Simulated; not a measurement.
# O6WBa2Mn, PBE +U: a self-consistent calculation at fixed positions

Program: an electronic-structure code (development build), plane waves with its own PAW datasets. The cell is a known structure type with other elements put in, then strained and with its atoms displaced. It was generated, and needn't be a real material.

## Input

Lengths are in Å, energies in eV and positions fractional. Keys for the starting density, mixing and convergence are left out.

```yaml
crystal:
  lattice:
    - [0.007067, 4.072394, 4.09611]
    - [4.110429, -0.01042, 4.113596]
    - [4.09557, 4.075021, 0.00444]
  atoms:
    - { symbol: O, position: [0.773528, 0.226776, 0.228055], spin: 0.0 }
    - { symbol: O, position: [0.243886, 0.786836, 0.212522], spin: 0.0 }
    - { symbol: O, position: [0.236195, 0.790444, 0.757609], spin: 0.0 }
    - { symbol: O, position: [0.782579, 0.207951, 0.775864], spin: 0.0 }
    - { symbol: O, position: [0.248199, 0.206917, 0.783566], spin: 0.0 }
    - { symbol: O, position: [0.758015, 0.76304, 0.229369], spin: 0.0 }
    - { symbol: W, position: [0.008221, 0.00287, 0.018292], spin: 1.0 }
    - { symbol: Ba, position: [0.243918, 0.242595, 0.268615], spin: 0.0 }
    - { symbol: Ba, position: [0.767243, 0.760108, 0.744712], spin: 0.0 }
    - { symbol: Mn, position: [0.491407, 0.50148, 0.492631], spin: -4.5 }
kpoints:
  mp_grid: { grid: [4, 4, 4], shift: [0.5, 0.5, 0.5] }
magnetization:
  spin_polarized: true
scf:
  occupations: { method: fermi_dirac, width: 0.018 }
hamiltonian:
  pseudopotentials: { kind: paw }
  xc: pbe
  hubbard:
    projectors: all-electron-ortho-atomic
    sites: [{ species: Mn, l: d, u_eff: 5.67 }]
basis:
  ecutwfc: 420
```

## Result

- Free energy: -29594.7069 eV per cell, -2959.4707 eV per atom (its zero depends on the PAW datasets)
- Energy extrapolated to zero smearing: -29594.7069 eV per cell
- Valence electrons: 85
- k-points at the start of the run: 32
- Spin: collinear
- Total spin moment of the cell: about -5.0 μB

Electrons near each atom are the smooth valence density's integral over a sphere (radii in Å: O 0.95, W 1.40, Ba 1.40, Mn 1.40). The spheres may overlap, only waves up to 11 Å⁻¹ are summed, and the values aren't ionic charges. The spin moments are the program's own, from other spheres that don't overlap.

| Atom | Electrons | Spin moment, μB |
|---|---|---|
| O 1 | 5.85 | -0.02 |
| O 2 | 5.89 | -0.02 |
| O 3 | 5.74 | -0.02 |
| O 4 | 5.75 | -0.02 |
| O 5 | 5.82 | -0.02 |
| O 6 | 5.71 | -0.02 |
| W 7 | 14.29 | -0.02 |
| Ba 8 | 7.40 | 0.00 |
| Ba 9 | 7.40 | 0.00 |
| Mn 10 | 14.02 | -4.24 |

Eigenvalues of the Hubbard occupation matrices (spin up; spin down):

- Mn 10 3d: 0.02 0.03 0.03 0.07 0.08; 0.99 0.99 0.99 1.00 1.00

Long-wave Fourier components of the smooth valence density, as the integral over the cell of the density times exp(-iG·r), in electrons:

| h k l | d, Å | Re | Im |
|---|---|---|---|
| 0 1 0 | 4.743 | 5.17 | 0.09 |
| 1 1 1 | 4.727 | 0.04 | -2.80 |
| 0 0 1 | 4.721 | 1.74 | -1.54 |
| 1 0 0 | 4.716 | 1.54 | -1.33 |
| 1 1 0 | 4.103 | 21.1 | -2.02 |
| 0 1 1 | 4.099 | 21.3 | 0.95 |
| 1 0 1 | 4.079 | 21.3 | 0.46 |
| 1 2 1 | 2.908 | 15.1 | -1.65 |
| 0 1 -1 | 2.897 | 15.8 | -1.54 |
| 1 -1 0 | 2.894 | 15.4 | -0.14 |
| 1 0 -1 | 2.892 | 14.7 | -0.03 |
| 1 1 2 | 2.889 | 14.5 | -1.60 |
| 2 1 1 | 2.888 | 14.2 | -0.69 |
| 1 2 0 | 2.479 | -2.17 | -1.73 |

This state isn't known to be the ground state.
